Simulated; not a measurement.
# Ce4Ag3Ge4, a composed functional: a self-consistent calculation at fixed positions

Program: an electronic-structure code (development build), plane waves with its own PAW datasets. The cell is a crystal's, with a point defect. It was generated, and needn't be a real material.

## Input

Lengths are in Å, energies in eV and positions fractional. Keys for the starting density, mixing and convergence are left out.

```yaml
crystal:
  lattice:
    - [6.78344, 3.922557, -0.000377]
    - [-2.256988, 3.915355, 0.007803]
    - [2.256285, 3.930238, 7.669811]
  atoms:
    - { symbol: Ce, position: [0.378438, 0.398866, 0.257319] }
    - { symbol: Ce, position: [0.843483, 0.881281, 0.234798] }
    - { symbol: Ce, position: [0.133852, 0.096959, 0.71157] }
    - { symbol: Ce, position: [0.654536, 0.65646, 0.73995] }
    - { symbol: Ag, position: [0.142378, 0.45274, 0.023249] }
    - { symbol: Ag, position: [0.665947, 0.933091, 0.987466] }
    - { symbol: Ag, position: [0.556699, 0.229052, 0.521977] }
    - { symbol: Ge, position: [0.417163, 0.716769, 0.45896] }
    - { symbol: Ge, position: [0.947535, 0.285631, 0.414304] }
    - { symbol: Ge, position: [0.327964, 0.029689, 0.961508] }
    - { symbol: Ge, position: [0.862283, 0.5282, 0.995186] }
kpoints:
  mp_grid: { grid: [3, 4, 3], shift: [0.0, 0.5, 0.0] }
magnetization:
  spin_polarized: false
scf:
  occupations: { method: fermi_dirac }
  lower_state_search: "off"
hamiltonian:
  pseudopotentials: { kind: paw }
  xc: { exchange: { rpw86: 0.22, pbe: 0.78 }, correlation: pbe }
basis:
  ecutwfc: 420
```

## Result

- Free energy: -66366.2953 eV per cell, -6033.2996 eV per atom (its zero depends on the PAW datasets)
- Energy extrapolated to zero smearing: -66365.8198 eV per cell
- Valence electrons: 161
- k-points at the start of the run: 18
- Spin: not polarised

Electrons near each atom are the smooth valence density's integral over a sphere (radii in Å: Ce 1.40, Ag 1.40, Ge 1.40). The spheres may overlap, only waves up to 11 Å⁻¹ are summed, and the values aren't ionic charges.

| Atom | Electrons |
|---|---|
| Ce 1 | 9.36 |
| Ce 2 | 9.36 |
| Ce 3 | 9.29 |
| Ce 4 | 9.28 |
| Ag 5 | 18.32 |
| Ag 6 | 18.28 |
| Ag 7 | 18.20 |
| Ge 8 | 13.10 |
| Ge 9 | 12.88 |
| Ge 10 | 12.95 |
| Ge 11 | 13.26 |

Long-wave Fourier components of the smooth valence density, as its integral over the cell times exp(-iG·r), in electrons:

| h k l | d, Å | Re | Im |
|---|---|---|---|
| 0 0 1 | 7.666 | 16.9 | -5.61 |
| 1 0 0 | 6.978 | -11.5 | 5.91 |
| 1 0 1 | 6.977 | 20.1 | -7.43 |
| 0 1 1 | 4.339 | -1.63 | 27.1 |
| 0 1 0 | 4.331 | -2.22 | -11.0 |
| 1 0 -1 | 4.281 | 18.8 | 5.41 |
| 1 0 2 | 4.280 | -12.5 | 0.86 |
| 2 0 1 | 3.918 | -13.6 | -17.4 |
| 1 1 1 | 3.917 | -32.7 | 1.82 |
| 1 -1 0 | 3.913 | -6.36 | 16.2 |
| 0 0 2 | 3.833 | 53.3 | 10.7 |
| 1 1 2 | 3.492 | -5.82 | 3.83 |
| 1 -1 -1 | 3.489 | -17.6 | 0.59 |
| 2 0 0 | 3.489 | 2.19 | -0.09 |

This state isn't known to be the ground state.
